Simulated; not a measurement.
# AuLi2Sb, r2SCAN: a self-consistent calculation at fixed positions

Program: an electronic-structure code (development build), plane waves with its own PAW datasets. The cell is strained, with displaced atoms. It was generated, and needn't be a real material.

## Input

Lengths are in Å, energies in eV and positions fractional. Keys for the starting density, mixing and convergence are left out.

```yaml
crystal:
  lattice:
    - [-0.050083, 3.272057, 3.206073]
    - [3.260229, -0.068765, 3.224756]
    - [3.255297, 3.285808, -0.063833]
  atoms:
    - { symbol: Au, position: [0.687992, 0.729736, 0.80772] }
    - { symbol: Li, position: [0.441122, 0.516622, 0.533573] }
    - { symbol: Sb, position: [0.029438, 0.036104, 0.931718] }
    - { symbol: Li, position: [0.245355, 0.224265, 0.282461] }
kpoints:
  mp_grid: { grid: [5, 5, 5], shift: [0.5, 0.5, 0.0] }
magnetization:
  spin_polarized: false
scf:
  occupations: { method: fermi_dirac }
  lower_state_search: "off"
hamiltonian:
  pseudopotentials: { kind: paw }
  xc: r2scan
basis:
  ecutwfc: 500
```

## Result

- Free energy: -20074.8241 eV per cell, -5018.7060 eV per atom (its zero depends on the PAW datasets)
- Energy extrapolated to zero smearing: -20074.8230 eV per cell
- Valence electrons: 40
- k-points at the start of the run: 63
- Spin: not polarised

Electrons near each atom are the smooth valence density's integral over a sphere (radii in Å: Au 1.40, Li 1.40, Sb 1.40). The spheres may overlap, only waves up to 11 Å⁻¹ are summed, and the values aren't ionic charges.

| Atom | Electrons |
|---|---|
| Au 1 | 17.98 |
| Li 2 | 2.68 |
| Sb 3 | 13.31 |
| Li 4 | 2.77 |

Long-wave Fourier components of the smooth valence density, as the integral over the cell of the density times exp(-iG·r), in electrons:

| h k l | d, Å | Re | Im |
|---|---|---|---|
| 0 1 0 | 3.823 | 6.85 | 9.68 |
| 0 0 1 | 3.817 | 12.1 | 15.9 |
| 1 0 0 | 3.795 | 3.23 | 8.13 |
| 1 1 1 | 3.718 | 10.5 | -11.5 |
| 1 0 1 | 3.312 | -3.37 | 2.65 |
| 0 1 1 | 3.282 | -3.02 | 4.36 |
| 1 1 0 | 3.246 | -2.22 | -9.88 |
| 1 -1 0 | 2.351 | 18.7 | 3.17 |
| 0 1 -1 | 2.348 | 16.5 | 0.76 |
| 1 0 -1 | 2.325 | 14.9 | 3.37 |
| 1 1 2 | 2.312 | 17.8 | 0.52 |
| 1 2 1 | 2.292 | 18.1 | 1.17 |
| 2 1 1 | 2.290 | 17.1 | 4.06 |
| 1 -1 1 | 2.013 | 4.00 | 7.92 |

This state isn't known to be the ground state.
